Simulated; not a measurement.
# KO2Cr, B3LYP: a self-consistent calculation at fixed positions

Program: an electronic-structure code (development build), plane waves with its own PAW datasets. The cell is strained, with displaced atoms. It was generated, and needn't be a real material.

## Input

Lengths are in Å, energies in eV and positions fractional. Keys for the starting density, mixing and convergence are left out.

```yaml
crystal:
  lattice:
    - [3.097575, -0.004768, -0.012167]
    - [-1.552917, 2.72087, 0.029523]
    - [-1.574001, 0.96157, 6.09754]
  atoms:
    - { symbol: K, position: [0.038667, 0.977509, 0.020613], spin: 0.0 }
    - { symbol: O, position: [0.273597, 0.805739, 0.650027], spin: 0.0 }
    - { symbol: O, position: [0.806309, 0.192365, 0.294544], spin: 0.0 }
    - { symbol: Cr, position: [0.454504, 0.450481, 0.471281], spin: 3.0 }
kpoints:
  mp_grid: { grid: [4, 4, 2], shift: [0, 0, 0] }
magnetization:
  spin_polarized: true
scf:
  occupations: { method: fermi_dirac }
hamiltonian:
  pseudopotentials: { kind: paw }
  xc: b3lyp
basis:
  ecutwfc: 420
```

## Result

The hybrid ran on the mesh above. Its free energy and density were then corrected to a 7×7×3 mesh, by adding the change that a BLYP run showed between the two meshes.

- Free energy: -6068.4033 eV per cell, -1517.1008 eV per atom (its zero depends on the PAW datasets)
- Valence electrons: 35
- k-points at the start of the run: 20
- Spin: collinear
- Total spin moment of the cell: about 3.0 μB

Electrons near each atom are the smooth valence density's integral over a sphere (radii in Å: K 1.40, O 0.95, Cr 1.40). The spheres may overlap, only waves up to 11 Å⁻¹ are summed, and the values aren't ionic charges. The spin moments are the program's own, from other spheres that don't overlap.

| Atom | Electrons | Spin moment, μB |
|---|---|---|
| K 1 | 8.01 | 0.00 |
| O 2 | 5.69 | 0.01 |
| O 3 | 5.77 | 0.02 |
| Cr 4 | 13.61 | 2.41 |

Long-wave Fourier components of the smooth valence density, as its integral over the cell times exp(-iG·r), in electrons:

| h k l | d, Å | Re | Im |
|---|---|---|---|
| 0 0 1 | 6.083 | -9.63 | -4.03 |
| 0 0 2 | 3.041 | 8.23 | 0.04 |
| 0 1 0 | 2.682 | -0.73 | -1.99 |
| 1 -1 -1 | 2.672 | -4.07 | 0.60 |
| 1 0 0 | 2.660 | -2.97 | -3.67 |
| 0 1 1 | 2.618 | 3.75 | 2.59 |
| 1 0 -1 | 2.577 | 5.63 | 3.55 |
| 1 -1 0 | 2.574 | 5.29 | 0.05 |
| 1 -1 -2 | 2.336 | 16.5 | -7.21 |
| 1 0 1 | 2.318 | 16.6 | 1.59 |
| 0 1 -1 | 2.317 | 16.2 | 1.13 |
| 0 1 2 | 2.198 | 1.08 | -3.71 |
| 1 0 -2 | 2.162 | 0.17 | -2.21 |
| 1 -1 1 | 2.152 | 1.12 | -3.18 |

This state isn't known to be the ground state. A hybrid can settle in a wrong state on a partly filled d or f shell, so these values are doubtful.
